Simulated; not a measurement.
# Ta2Eu3N6, PBE +U: a self-consistent calculation at fixed positions

Program: an electronic-structure code (development build), plane waves with its own PAW datasets. The cell is a known structure type with other elements put in, then strained and with its atoms displaced. It was generated, and needn't be a real material.

## Input

Lengths are in Å, energies in eV and positions fractional. Keys for the starting density, mixing and convergence are left out.

```yaml
crystal:
  lattice:
    - [-0.087452, 4.206663, 0.039037]
    - [4.20998, -0.087452, 0.046727]
    - [1.943794, 1.961467, -9.988036]
  atoms:
    - { symbol: Ta, position: [0.397082, 0.408132, 0.195533] }
    - { symbol: Ta, position: [0.597588, 0.611721, 0.797808] }
    - { symbol: Eu, position: [0.008721, 0.005364, 0.001881] }
    - { symbol: Eu, position: [0.820468, 0.82075, 0.361247] }
    - { symbol: Eu, position: [0.18889, 0.180991, 0.631162] }
    - { symbol: "N", position: [0.305083, 0.308937, 0.38974] }
    - { symbol: "N", position: [0.685852, 0.698923, 0.605186] }
    - { symbol: "N", position: [0.91469, 0.423791, 0.171549] }
    - { symbol: "N", position: [0.41058, 0.913307, 0.17005] }
    - { symbol: "N", position: [0.082715, 0.592336, 0.830016] }
    - { symbol: "N", position: [0.583198, 0.107241, 0.826028] }
kpoints:
  mp_grid: { grid: [4, 4, 2], shift: [0.5, 0.5, 0.5] }
magnetization:
  spin_polarized: true
scf:
  occupations: { method: fermi_dirac, width: 0.0155 }
hamiltonian:
  pseudopotentials: { kind: paw }
  xc: pbe
  hubbard:
    projectors: all-electron-ortho-atomic
    sites: [{ species: Eu, l: f, u_eff: 6.05 }]
total_charge: -1
basis:
  ecutwfc: 420
```

## Result

- Free energy: -48465.7790 eV per cell, -4405.9799 eV per atom (its zero depends on the PAW datasets)
- Energy extrapolated to zero smearing: -48465.7772 eV per cell
- Valence electrons: 108
- k-points at the start of the run: 16
- Spin: collinear
- Total spin moment of the cell: about 20.0 μB

Electrons near each atom are the smooth valence density's integral over a sphere (radii in Å: Ta 1.40, Eu 1.40, N 1.02). The spheres may overlap, only waves up to 11 Å⁻¹ are summed, and the values aren't ionic charges. The spin moments are the program's own, from other spheres that don't overlap.

| Atom | Electrons | Spin moment, μB |
|---|---|---|
| Ta 1 | 11.67 | 0.02 |
| Ta 2 | 11.67 | 0.02 |
| Eu 3 | 14.84 | 6.55 |
| Eu 4 | 14.91 | 6.67 |
| Eu 5 | 14.91 | 6.67 |
| N 6 | 4.83 | -0.09 |
| N 7 | 4.84 | -0.09 |
| N 8 | 4.88 | -0.14 |
| N 9 | 4.88 | -0.14 |
| N 10 | 4.85 | -0.17 |
| N 11 | 4.86 | -0.16 |

Long-wave Fourier components of the smooth valence density, as its integral over the cell times exp(-iG·r), in electrons:

| h k l | d, Å | Re | Im |
|---|---|---|---|
| 0 0 1 | 10.028 | 4.09 | -0.62 |
| 0 0 2 | 5.014 | -13.7 | -1.14 |
| 0 1 0 | 4.136 | 5.55 | 0.39 |
| 1 0 0 | 4.130 | 5.04 | -1.37 |
| 1 0 1 | 4.098 | 5.91 | -1.73 |
| 0 1 1 | 4.098 | 5.34 | 0.24 |
| 0 1 -1 | 3.598 | 0.59 | -0.24 |
| 1 0 -1 | 3.591 | 1.64 | 0.73 |
| 1 0 2 | 3.527 | 0.78 | -0.58 |
| 0 1 2 | 3.523 | 1.48 | -1.60 |
| 0 0 3 | 3.342 | 4.62 | 0.13 |
| 1 -1 0 | 3.038 | 35.8 | -0.28 |
| 0 1 -2 | 2.937 | 31.4 | -1.57 |
| 1 0 -2 | 2.931 | 32.0 | -1.99 |

This state isn't known to be the ground state.
